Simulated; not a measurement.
# Ge2Zr6H4, a composed functional: a self-consistent calculation at fixed positions

Program: an electronic-structure code (development build), plane waves with its own PAW datasets. The cell is a known structure type with other elements put in, at an estimated volume. It was generated, and needn't be a real material.

## Input

Lengths are in Å, energies in eV and positions fractional. Keys for the starting density, mixing and convergence are left out.

```yaml
crystal:
  lattice:
    - [3.904331, 5.00746, 0.0]
    - [3.904331, -5.00746, 0.0]
    - [0.0, 0.0, -4.597475]
  atoms:
    - { symbol: Ge, position: [0.69299, 0.30701, 0.75] }
    - { symbol: Ge, position: [0.30701, 0.69299, 0.25] }
    - { symbol: Zr, position: [0.1105, 0.8895, 0.75] }
    - { symbol: Zr, position: [0.8895, 0.1105, 0.25] }
    - { symbol: Zr, position: [0.59063, 0.81357, 0.75] }
    - { symbol: Zr, position: [0.40937, 0.18643, 0.25] }
    - { symbol: Zr, position: [0.81357, 0.59063, 0.25] }
    - { symbol: Zr, position: [0.18643, 0.40937, 0.75] }
    - { symbol: H, position: [0.149, 0.149, 0.0] }
    - { symbol: H, position: [0.851, 0.851, 0.5] }
    - { symbol: H, position: [0.851, 0.851, 0.0] }
    - { symbol: H, position: [0.149, 0.149, 0.5] }
kpoints:
  mp_grid: { grid: [3, 3, 4], shift: [0.5, 0.5, 0.0] }
magnetization:
  spin_polarized: false
scf:
  occupations: { method: fermi_dirac }
  lower_state_search: "off"
hamiltonian:
  pseudopotentials: { kind: paw }
  xc: { exchange: slater, correlation: none }
basis:
  ecutwfc: 420
```

## Result

- Free energy: -32200.3568 eV per cell, -2683.3631 eV per atom (its zero depends on the PAW datasets)
- Energy extrapolated to zero smearing: -32200.2220 eV per cell
- Valence electrons: 104
- k-points at the start of the run: 12
- Spin: not polarised

Electrons near each atom are the smooth valence density's integral over a sphere (radii in Å: Ge 1.40, Zr 1.40, H 0.66). The spheres may overlap, only waves up to 11 Å⁻¹ are summed, and the values aren't ionic charges.

| Atom | Electrons |
|---|---|
| Ge 1 | 12.98 |
| Ge 2 | 12.98 |
| Zr 3 | 10.23 |
| Zr 4 | 10.23 |
| Zr 5 | 10.09 |
| Zr 6 | 10.09 |
| Zr 7 | 10.09 |
| Zr 8 | 10.09 |
| H 9 | 0.77 |
| H 10 | 0.77 |
| H 11 | 0.77 |
| H 12 | 0.77 |

Long-wave Fourier components of the smooth valence density, as its integral over the cell times exp(-iG·r), in electrons:

| h k l | d, Å | Re | Im |
|---|---|---|---|
| 1 0 0 | 6.158 | -0.43 | 0.00 |
| 0 1 0 | 6.158 | -0.43 | 0.00 |
| 1 -1 0 | 5.008 | -5.43 | 0.00 |
| 1 1 0 | 3.904 | 11.2 | 0.00 |
| 1 0 1 | 3.684 | -5.28 | 0.00 |
| 1 0 -1 | 3.684 | 5.28 | 0.00 |
| 0 1 1 | 3.684 | 5.28 | 0.00 |
| 0 1 -1 | 3.684 | -5.28 | 0.00 |
| 1 -1 1 | 3.387 | 0.32 | 0.00 |
| 1 -1 -1 | 3.387 | -0.32 | 0.00 |
| 2 0 0 | 3.079 | -16.8 | 0.00 |
| 0 2 0 | 3.079 | -16.8 | 0.00 |
| 2 -1 0 | 3.070 | 16.7 | 0.00 |
| 1 -2 0 | 3.070 | 16.7 | 0.00 |

This state isn't known to be the ground state.
